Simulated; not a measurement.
# Cd2In4S8, PBE: a self-consistent calculation at fixed positions

Program: an electronic-structure code (development build), plane waves with its own PAW datasets. The cell matches entry 9012323 of the Crystallography Open Database, at 1.028 times its volume per atom.

## Input

Lengths are in Å, energies in eV and positions fractional. Keys for the starting density, mixing and convergence are left out.

```yaml
crystal:
  lattice:
    - [0.0, 5.44763, 5.44763]
    - [5.44763, 0.0, 5.44763]
    - [5.44763, 5.44763, 0.0]
  atoms:
    - { symbol: Cd, position: [0.0, 0.0, 0.0] }
    - { symbol: Cd, position: [0.25, 0.25, 0.25] }
    - { symbol: In, position: [0.625, 0.625, 0.625] }
    - { symbol: In, position: [0.125, 0.625, 0.625] }
    - { symbol: In, position: [0.625, 0.625, 0.125] }
    - { symbol: In, position: [0.625, 0.125, 0.625] }
    - { symbol: S, position: [0.386, 0.386, 0.386] }
    - { symbol: S, position: [0.408, 0.864, 0.864] }
    - { symbol: S, position: [0.386, 0.386, 0.842] }
    - { symbol: S, position: [0.864, 0.408, 0.864] }
    - { symbol: S, position: [0.842, 0.386, 0.386] }
    - { symbol: S, position: [0.864, 0.864, 0.864] }
    - { symbol: S, position: [0.386, 0.842, 0.386] }
    - { symbol: S, position: [0.864, 0.864, 0.408] }
kpoints:
  mp_grid: { grid: [3, 3, 3], shift: [0.0, 0.0, 0.0] }
magnetization:
  spin_polarized: false
scf:
  occupations: { method: fermi_dirac }
  lower_state_search: "off"
hamiltonian:
  pseudopotentials: { kind: paw }
  xc: pbe
basis:
  ecutwfc: 420
```

## Result

- Free energy: -46125.1673 eV per cell, -3294.6548 eV per atom (its zero depends on the PAW datasets)
- Energy extrapolated to zero smearing: -46125.1667 eV per cell
- Valence electrons: 140
- k-points at the start of the run: 4
- Spin: not polarised

Electrons near each atom are the smooth valence density's integral over a sphere (radii in Å: Cd 1.40, In 1.40, S 1.32). The spheres may overlap, only waves up to 11 Å⁻¹ are summed, and the values aren't ionic charges.

| Atom | Electrons |
|---|---|
| Cd 1 | 18.70 |
| Cd 2 | 18.70 |
| In 3 | 11.44 |
| In 4 | 11.44 |
| In 5 | 11.44 |
| In 6 | 11.44 |
| S 7 | 5.37 |
| S 8 | 5.37 |
| S 9 | 5.37 |
| S 10 | 5.37 |
| S 11 | 5.37 |
| S 12 | 5.37 |
| S 13 | 5.37 |
| S 14 | 5.37 |

Long-wave Fourier components of the smooth valence density, as its integral over the cell times exp(-iG·r), in electrons:

| h k l | d, Å | Re | Im |
|---|---|---|---|
| 0 0 1 | 6.290 | -0.73 | 0.73 |
| 0 1 0 | 6.290 | -0.73 | 0.73 |
| 1 0 0 | 6.290 | -0.73 | 0.73 |
| 1 1 1 | 6.290 | -0.73 | -0.73 |
| 0 1 -1 | 3.852 | 31.3 | 0.00 |
| 1 0 -1 | 3.852 | 31.3 | 0.00 |
| 1 1 2 | 3.852 | 31.3 | 0.00 |
| 1 2 1 | 3.852 | 31.3 | 0.00 |
| 1 -1 0 | 3.852 | 31.3 | 0.00 |
| 2 1 1 | 3.852 | 31.3 | 0.00 |
| 0 1 2 | 3.285 | 25.0 | 25.0 |
| 0 2 1 | 3.285 | 25.0 | 25.0 |
| 1 0 2 | 3.285 | 25.0 | 25.0 |
| 1 1 -1 | 3.285 | 25.0 | -25.0 |

This state isn't known to be the ground state.
